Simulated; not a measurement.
# Pd4V2, PBE: a self-consistent calculation at fixed positions

Program: an electronic-structure code (development build), plane waves with its own PAW datasets. The cell is a known structure type with other elements put in, then strained and with its atoms displaced. It was generated, and needn't be a real material.

## Input

Lengths are in Å, energies in eV and positions fractional. Keys for the starting density, mixing and convergence are left out.

```yaml
crystal:
  lattice:
    - [-4.426843, 0.036655, 0.018259]
    - [-0.01875, -0.009061, 4.598546]
    - [-0.042563, 4.027744, 2.291284]
  atoms:
    - { symbol: Pd, position: [0.456738, 0.810713, 0.345504] }
    - { symbol: Pd, position: [0.520115, 0.157391, 0.667092] }
    - { symbol: Pd, position: [0.030327, 0.377047, 0.344703] }
    - { symbol: Pd, position: [0.964284, 0.724076, 0.682938] }
    - { symbol: V, position: [0.999613, 0.041611, 0.00691] }
    - { symbol: V, position: [0.503371, 0.556569, 0.952066] }
kpoints:
  mp_grid: { grid: [4, 5, 5], shift: [0.0, 0.0, 0.5] }
magnetization:
  spin_polarized: false
scf:
  occupations: { method: fermi_dirac }
  lower_state_search: "off"
hamiltonian:
  pseudopotentials: { kind: paw }
  xc: pbe
basis:
  ecutwfc: 420
```

## Result

- Free energy: -33716.5873 eV per cell, -5619.4312 eV per atom (its zero depends on the PAW datasets)
- Energy extrapolated to zero smearing: -33716.4915 eV per cell
- Valence electrons: 98
- k-points at the start of the run: 51
- Spin: not polarised

Electrons near each atom are the smooth valence density's integral over a sphere (radii in Å: Pd 1.40, V 1.40). The spheres may overlap, only waves up to 11 Å⁻¹ are summed, and the values aren't ionic charges.

| Atom | Electrons |
|---|---|
| Pd 1 | 17.67 |
| Pd 2 | 17.70 |
| Pd 3 | 17.62 |
| Pd 4 | 17.75 |
| V 5 | 12.32 |
| V 6 | 12.54 |

Long-wave Fourier components of the smooth valence density, as the integral over the cell of the density times exp(-iG·r), in electrons:

| h k l | d, Å | Re | Im |
|---|---|---|---|
| 1 0 0 | 4.426 | 0.03 | -1.35 |
| 0 0 1 | 4.032 | -9.00 | 4.28 |
| 0 1 0 | 4.002 | 0.89 | 6.20 |
| 0 1 1 | 3.988 | -0.49 | 4.47 |
| 1 0 1 | 3.006 | -6.71 | -1.33 |
| 1 1 1 | 2.986 | -6.99 | -1.92 |
| 1 -1 0 | 2.970 | -4.69 | 3.23 |
| 1 1 0 | 2.967 | -4.75 | -1.94 |
| 1 0 -1 | 2.956 | 9.39 | 4.08 |
| 1 -1 -1 | 2.940 | -6.28 | -4.02 |
| 0 1 -1 | 2.325 | 1.00 | -3.98 |
| 0 1 2 | 2.316 | -2.38 | -12.7 |
| 0 2 1 | 2.299 | 42.5 | -15.0 |
| 2 0 0 | 2.213 | 43.6 | 2.56 |

This state isn't known to be the ground state.
